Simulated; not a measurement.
# Cu4Si2Hf3, PBEsol: a self-consistent calculation at fixed positions

Program: an electronic-structure code (development build), plane waves with its own PAW datasets. The cell is a known structure type with other elements put in, then strained and with its atoms displaced. It was generated, and needn't be a real material.

## Input

Lengths are in Å, energies in eV and positions fractional. Keys for the starting density, mixing and convergence are left out.

```yaml
crystal:
  lattice:
    - [3.343594, 5.737384, 0.001517]
    - [-3.299979, 5.712203, -0.000858]
    - [0.001484, 0.000237, 4.15297]
  atoms:
    - { symbol: Cu, position: [0.006179, 0.975436, 0.543674] }
    - { symbol: Cu, position: [0.237203, 0.734007, 0.960962] }
    - { symbol: Cu, position: [0.772154, 0.986285, 0.005844] }
    - { symbol: Cu, position: [0.015606, 0.256939, 0.974731] }
    - { symbol: Si, position: [0.351949, 0.30817, 0.97497] }
    - { symbol: Si, position: [0.685995, 0.648997, 0.003715] }
    - { symbol: Hf, position: [0.567578, 0.437222, 0.482421] }
    - { symbol: Hf, position: [0.447082, 0.003933, 0.488882] }
    - { symbol: Hf, position: [0.003364, 0.579438, 0.491845] }
kpoints:
  mp_grid: { grid: [3, 3, 4], shift: [0.0, 0.0, 0.5] }
magnetization:
  spin_polarized: false
scf:
  occupations: { method: fermi_dirac }
  lower_state_search: "off"
hamiltonian:
  pseudopotentials: { kind: paw }
  xc: pbesol
basis:
  ecutwfc: 420
```

## Result

- Free energy: -74394.7148 eV per cell, -8266.0794 eV per atom (its zero depends on the PAW datasets)
- Energy extrapolated to zero smearing: -74394.6451 eV per cell
- Valence electrons: 162
- k-points at the start of the run: 18
- Spin: not polarised

Electrons near each atom are the smooth valence density's integral over a sphere (radii in Å: Cu 1.40, Si 1.40, Hf 1.40). The spheres may overlap, only waves up to 11 Å⁻¹ are summed, and the values aren't ionic charges.

| Atom | Electrons |
|---|---|
| Cu 1 | 18.61 |
| Cu 2 | 18.57 |
| Cu 3 | 18.61 |
| Cu 4 | 18.58 |
| Si 5 | 3.56 |
| Si 6 | 3.47 |
| Hf 7 | 23.78 |
| Hf 8 | 23.82 |
| Hf 9 | 23.87 |

Long-wave Fourier components of the smooth valence density, as its integral over the cell times exp(-iG·r), in electrons:

| h k l | d, Å | Re | Im |
|---|---|---|---|
| 1 0 0 | 5.765 | 16.4 | -0.70 |
| 0 1 0 | 5.727 | 11.2 | 5.36 |
| 1 1 0 | 5.725 | 11.4 | 9.04 |
| 0 0 1 | 4.153 | -24.8 | 5.93 |
| 1 0 1 | 3.371 | 23.3 | 7.27 |
| 1 0 -1 | 3.369 | 12.7 | -10.3 |
| 0 1 -1 | 3.363 | 14.0 | -7.21 |
| 1 1 1 | 3.362 | 14.0 | 5.48 |
| 1 1 -1 | 3.361 | 10.9 | -9.14 |
| 0 1 1 | 3.361 | 10.0 | 1.65 |
| 1 -1 0 | 3.322 | -14.3 | -1.71 |
| 2 1 0 | 3.320 | -14.2 | 2.85 |
| 1 2 0 | 3.299 | -27.4 | 9.81 |
| 2 0 0 | 2.883 | 40.7 | -4.97 |

This state isn't known to be the ground state.
